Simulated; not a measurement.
# La2S6Sc2, revPBE: a self-consistent calculation at fixed positions

Program: an electronic-structure code (development build), plane waves with its own PAW datasets. The cell is a crystal's, with a point defect. It was generated, and needn't be a real material. It carries a charge of +2 e.

## Input

Lengths are in Å, energies in eV and positions fractional. Keys for the starting density, mixing and convergence are left out.

```yaml
crystal:
  lattice:
    - [4.064932, -0.064011, 0.025065]
    - [2.135823, -6.201286, 0.012314]
    - [-0.06136, -0.000331, -9.399932]
  atoms:
    - { symbol: La, position: [0.746352, 0.50521, 0.748066] }
    - { symbol: La, position: [0.257606, 0.497504, 0.248464] }
    - { symbol: S, position: [0.008271, 0.002836, 0.001423] }
    - { symbol: Sc, position: [0.997849, 0.003218, 0.503223] }
    - { symbol: Sc, position: [0.369558, 0.286665, 0.938907] }
    - { symbol: S, position: [0.652961, 0.709248, 0.442685] }
    - { symbol: S, position: [0.639884, 0.713764, 0.059157] }
    - { symbol: S, position: [0.366401, 0.276616, 0.556284] }
    - { symbol: S, position: [0.081691, 0.835064, 0.749546] }
    - { symbol: S, position: [0.918576, 0.162439, 0.25218] }
kpoints:
  mp_grid: { grid: [5, 3, 2], shift: [0.5, 0.0, 0.5] }
magnetization:
  spin_polarized: false
scf:
  occupations: { method: fermi_dirac }
  lower_state_search: "off"
hamiltonian:
  pseudopotentials: { kind: paw }
  xc: revpbe
total_charge: 2
basis:
  ecutwfc: 420
```

## Result

- Free energy: -22247.3655 eV per cell, -2224.7366 eV per atom (its zero depends on the PAW datasets)
- Energy extrapolated to zero smearing: -22247.3130 eV per cell
- Valence electrons: 78
- k-points at the start of the run: 15
- Spin: not polarised

Electrons near each atom are the smooth valence density's integral over a sphere (radii in Å: La 1.40, S 1.32, Sc 1.40). The spheres may overlap, only waves up to 11 Å⁻¹ are summed, and the values aren't ionic charges.

| Atom | Electrons |
|---|---|
| La 1 | 8.14 |
| La 2 | 8.08 |
| S 3 | 5.01 |
| Sc 4 | 9.32 |
| Sc 5 | 9.27 |
| S 6 | 5.21 |
| S 7 | 5.09 |
| S 8 | 5.22 |
| S 9 | 5.21 |
| S 10 | 5.22 |

Long-wave Fourier components of the smooth valence density, as the integral over the cell of the density times exp(-iG·r), in electrons:

| h k l | d, Å | Re | Im |
|---|---|---|---|
| 0 0 1 | 9.399 | -0.68 | 1.84 |
| 0 1 0 | 6.167 | -2.55 | -4.13 |
| 0 1 1 | 5.157 | -5.56 | -3.50 |
| 0 1 -1 | 5.155 | -4.79 | -3.27 |
| 0 0 2 | 4.700 | 5.90 | 2.21 |
| 1 1 0 | 3.897 | 6.39 | 2.91 |
| 1 0 0 | 3.822 | 4.84 | -2.17 |
| 0 1 2 | 3.739 | 17.7 | -3.86 |
| 0 1 -2 | 3.737 | 12.2 | -2.16 |
| 1 1 -1 | 3.615 | -7.24 | 3.52 |
| 1 1 1 | 3.584 | -3.45 | 1.95 |
| 1 0 -1 | 3.556 | -4.20 | -2.02 |
| 1 0 1 | 3.526 | -8.39 | -3.72 |
| 0 0 3 | 3.133 | -2.10 | 3.96 |

This state isn't known to be the ground state.
